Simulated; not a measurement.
# O6NdNbBa2, a composed functional: a self-consistent calculation at fixed positions

Program: an electronic-structure code (development build), plane waves with its own PAW datasets. The cell matches entry 1528499 of the Crystallography Open Database, at 1.016 times its volume per atom.

## Input

Lengths are in Å, energies in eV and positions fractional. Keys for the starting density, mixing and convergence are left out.

```yaml
crystal:
  lattice:
    - [3.045252, 3.038356, 4.291588]
    - [3.045252, -3.038356, 4.291588]
    - [3.065335, 3.038356, -4.291588]
  atoms:
    - { symbol: O, position: [0.292, 0.953, 0.193] }
    - { symbol: O, position: [0.24, 0.515, 0.807] }
    - { symbol: O, position: [0.708, 0.047, 0.807] }
    - { symbol: O, position: [0.76, 0.485, 0.193] }
    - { symbol: Nd, position: [0.0, 0.5, 0.5] }
    - { symbol: O, position: [0.276, 0.547, 0.271] }
    - { symbol: O, position: [0.724, 0.453, 0.729] }
    - { symbol: Nb, position: [0.5, 0.5, 0.0] }
    - { symbol: Ba, position: [0.7509, 0.9981, 0.2472] }
    - { symbol: Ba, position: [0.2491, 0.0019, 0.7528] }
kpoints:
  mp_grid: { grid: [4, 4, 4], shift: [0.0, 0.0, 0.5] }
magnetization:
  spin_polarized: false
scf:
  occupations: { method: gaussian, width: 0.0487 }
  lower_state_search: "off"
hamiltonian:
  pseudopotentials: { kind: paw }
  xc: { exchange: { rpw86: 0.2, pbe: 0.8 }, correlation: pbe }
basis:
  ecutwfc: 420
```

## Result

- Free energy: -27249.1830 eV per cell, -2724.9183 eV per atom (its zero depends on the PAW datasets)
- Energy extrapolated to zero smearing: -27249.1530 eV per cell
- Valence electrons: 83
- k-points at the start of the run: 20
- Spin: not polarised

Electrons near each atom are the smooth valence density's integral over a sphere (radii in Å: O 0.95, Nd 1.40, Nb 1.40, Ba 1.40). The spheres may overlap, only waves up to 11 Å⁻¹ are summed, and the values aren't ionic charges.

| Atom | Electrons |
|---|---|
| O 1 | 5.71 |
| O 2 | 5.71 |
| O 3 | 5.71 |
| O 4 | 5.71 |
| Nd 5 | 11.63 |
| O 6 | 5.72 |
| O 7 | 5.72 |
| Nb 8 | 12.32 |
| Ba 9 | 7.35 |
| Ba 10 | 7.35 |

Long-wave Fourier components of the smooth valence density, as its integral over the cell times exp(-iG·r), in electrons:

| h k l | d, Å | Re | Im |
|---|---|---|---|
| 0 0 1 | 4.983 | 6.13 | 0.00 |
| 1 1 0 | 4.972 | 5.10 | 0.00 |
| 0 1 -1 | 4.960 | -3.47 | 0.00 |
| 1 0 0 | 4.960 | -3.47 | 0.00 |
| 1 0 1 | 4.309 | -17.6 | 0.00 |
| 0 1 0 | 4.309 | -17.6 | 0.00 |
| 1 1 -1 | 4.292 | 17.1 | 0.00 |
| 1 1 1 | 3.055 | 11.1 | 0.00 |
| 0 1 -2 | 3.043 | -12.2 | 0.00 |
| 1 0 -1 | 3.043 | -12.2 | 0.00 |
| 1 -1 1 | 3.038 | 11.6 | 0.00 |
| 1 2 -1 | 3.038 | -12.7 | 0.00 |
| 2 1 0 | 3.038 | -12.7 | 0.00 |
| 0 1 1 | 2.603 | 4.77 | 0.00 |

A later search on this cell and these settings reached a state 4.2 meV per atom lower, so the state above isn't the ground state.
